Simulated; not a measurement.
# O3PbTi, r2SCAN: a self-consistent calculation at fixed positions

Program: an electronic-structure code (development build), plane waves with its own PAW datasets. The cell is strained, with displaced atoms. It was generated, and needn't be a real material.

## Input

Lengths are in Å, energies in eV and positions fractional. Keys for the starting density, mixing and convergence are left out.

```yaml
crystal:
  lattice:
    - [4.02019594, -0.02141045, -0.01800267]
    - [-0.02141045, 3.89007011, 0.00089837]
    - [-0.01906745, 0.0009515, 4.20398278]
  atoms:
    - { symbol: O, position: [0.48996238, 0.00719418, 0.61724843] }
    - { symbol: O, position: [0.99629073, 0.50208418, 0.6069095] }
    - { symbol: O, position: [0.49516264, 0.49765296, 0.13484929] }
    - { symbol: Pb, position: [0.98788106, 0.00810784, 0.00198306] }
    - { symbol: Ti, position: [0.49960248, 0.50966111, 0.52982121] }
kpoints:
  mp_grid: { grid: [5, 5, 4], shift: [0.5, 0.5, 0.5] }
magnetization:
  spin_polarized: true
scf:
  occupations: { method: fermi_dirac, width: 0.0382 }
hamiltonian:
  pseudopotentials: { kind: paw }
  xc: r2scan
basis:
  ecutwfc: 500
```

## Result

- Free energy: -16135.6867 eV per cell, -3227.1373 eV per atom (its zero depends on the PAW datasets)
- Energy extrapolated to zero smearing: -16135.6867 eV per cell
- Valence electrons: 44
- k-points at the start of the run: 50
- Spin: collinear, with every site's spin moment under 0.01 μB

Electrons near each atom are the smooth valence density's integral over a sphere (radii in Å: O 0.95, Pb 1.40, Ti 1.40). The spheres may overlap, only waves up to 11 Å⁻¹ are summed, and the values aren't ionic charges.

| Atom | Electrons |
|---|---|
| O 1 | 5.73 |
| O 2 | 5.70 |
| O 3 | 5.79 |
| Pb 4 | 11.78 |
| Ti 5 | 12.22 |

Long-wave Fourier components of the smooth valence density, as the integral over the cell of the density times exp(-iG·r), in electrons:

| h k l | d, Å | Re | Im |
|---|---|---|---|
| 0 0 1 | 4.204 | -3.56 | 4.35 |
| 1 0 0 | 4.020 | -4.36 | 0.33 |
| 0 1 0 | 3.890 | -4.33 | -0.19 |
| 1 0 -1 | 2.918 | 11.0 | -1.11 |
| 1 0 1 | 2.892 | 10.9 | 2.29 |
| 0 1 1 | 2.856 | 11.1 | 1.42 |
| 0 1 -1 | 2.855 | 11.2 | -2.82 |
| 1 -1 0 | 2.811 | 9.34 | 0.74 |
| 1 1 0 | 2.780 | 9.27 | -0.15 |
| 1 -1 -1 | 2.344 | 7.58 | 7.40 |
| 1 -1 1 | 2.329 | 8.19 | -5.79 |
| 1 1 -1 | 2.325 | 7.63 | 7.23 |
| 1 1 1 | 2.313 | 8.08 | -5.88 |
| 0 0 2 | 2.102 | 9.99 | -11.7 |

This state isn't known to be the ground state.
